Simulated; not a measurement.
# Mn4Sb2, ωPBEh: a self-consistent calculation at fixed positions

Program: an electronic-structure code (development build), plane waves with its own PAW datasets. The cell matches entry 9008320 of the Crystallography Open Database, at 1.034 times its volume per atom.

## Input

Lengths are in Å, energies in eV and positions fractional. Keys for the starting density, mixing and convergence are left out.

```yaml
crystal:
  lattice:
    - [4.124073, 0.0, 0.0]
    - [0.0, 4.124073, 0.0]
    - [0.0, 0.0, 6.631081]
  atoms:
    - { symbol: Mn, position: [0.0, 0.0, 0.0], spin: 4.5 }
    - { symbol: Mn, position: [0.5, 0.5, 0.0], spin: 4.5 }
    - { symbol: Sb, position: [0.5, 0.0, 0.7207], spin: 0.0 }
    - { symbol: Sb, position: [0.0, 0.5, 0.2793], spin: 0.0 }
    - { symbol: Mn, position: [0.5, 0.0, 0.2897], spin: 4.5 }
    - { symbol: Mn, position: [0.0, 0.5, 0.7103], spin: 4.5 }
kpoints:
  mp_grid: { grid: [3, 3, 2], shift: [0, 0, 0] }
magnetization:
  spin_polarized: true
scf:
  occupations: { method: fermi_dirac }
hamiltonian:
  pseudopotentials: { kind: paw }
  xc: wpbeh
basis:
  ecutwfc: 420
```

## Result

The hybrid ran on the mesh above. Its free energy and density were then corrected to a 5×5×3 mesh, by adding the change that a PBE run showed between the two meshes.

- Free energy: -28566.7105 eV per cell, -4761.1184 eV per atom (its zero depends on the PAW datasets)
- Valence electrons: 90
- k-points at the start of the run: 6
- Spin: collinear
- Total spin moment of the cell: about 1.1 μB

Electrons near each atom are the smooth valence density's integral over a sphere (radii in Å: Mn 1.40, Sb 1.40). The spheres may overlap, only waves up to 11 Å⁻¹ are summed, and the values aren't ionic charges. The spin moments are the program's own, from other spheres that don't overlap.

| Atom | Electrons | Spin moment, μB |
|---|---|---|
| Mn 1 | 14.34 | -3.91 |
| Mn 2 | 14.34 | -3.91 |
| Sb 3 | 13.33 | 0.06 |
| Sb 4 | 13.33 | 0.06 |
| Mn 5 | 14.04 | 4.45 |
| Mn 6 | 14.04 | 4.45 |

Long-wave Fourier components of the smooth valence density, as its integral over the cell times exp(-iG·r), in electrons:

| h k l | d, Å | Re | Im |
|---|---|---|---|
| 0 0 1 | 6.631 | 15.8 | 0.00 |
| 0 1 1 | 3.502 | 0.00 | -2.06 |
| 0 1 -1 | 3.502 | 0.00 | 2.06 |
| 1 0 1 | 3.502 | 0.00 | 2.06 |
| 1 0 -1 | 3.502 | 0.00 | -2.06 |
| 0 0 2 | 3.316 | -15.2 | 0.00 |
| 1 1 0 | 2.916 | -17.3 | 0.00 |
| 1 -1 0 | 2.916 | -17.3 | 0.00 |
| 1 1 1 | 2.669 | 26.8 | 0.00 |
| 1 1 -1 | 2.669 | 26.8 | 0.00 |
| 1 -1 1 | 2.669 | 26.8 | 0.00 |
| 1 -1 -1 | 2.669 | 26.8 | 0.00 |
| 0 1 2 | 2.584 | 0.00 | 3.26 |
| 0 1 -2 | 2.584 | 0.00 | -3.26 |

This state isn't known to be the ground state.
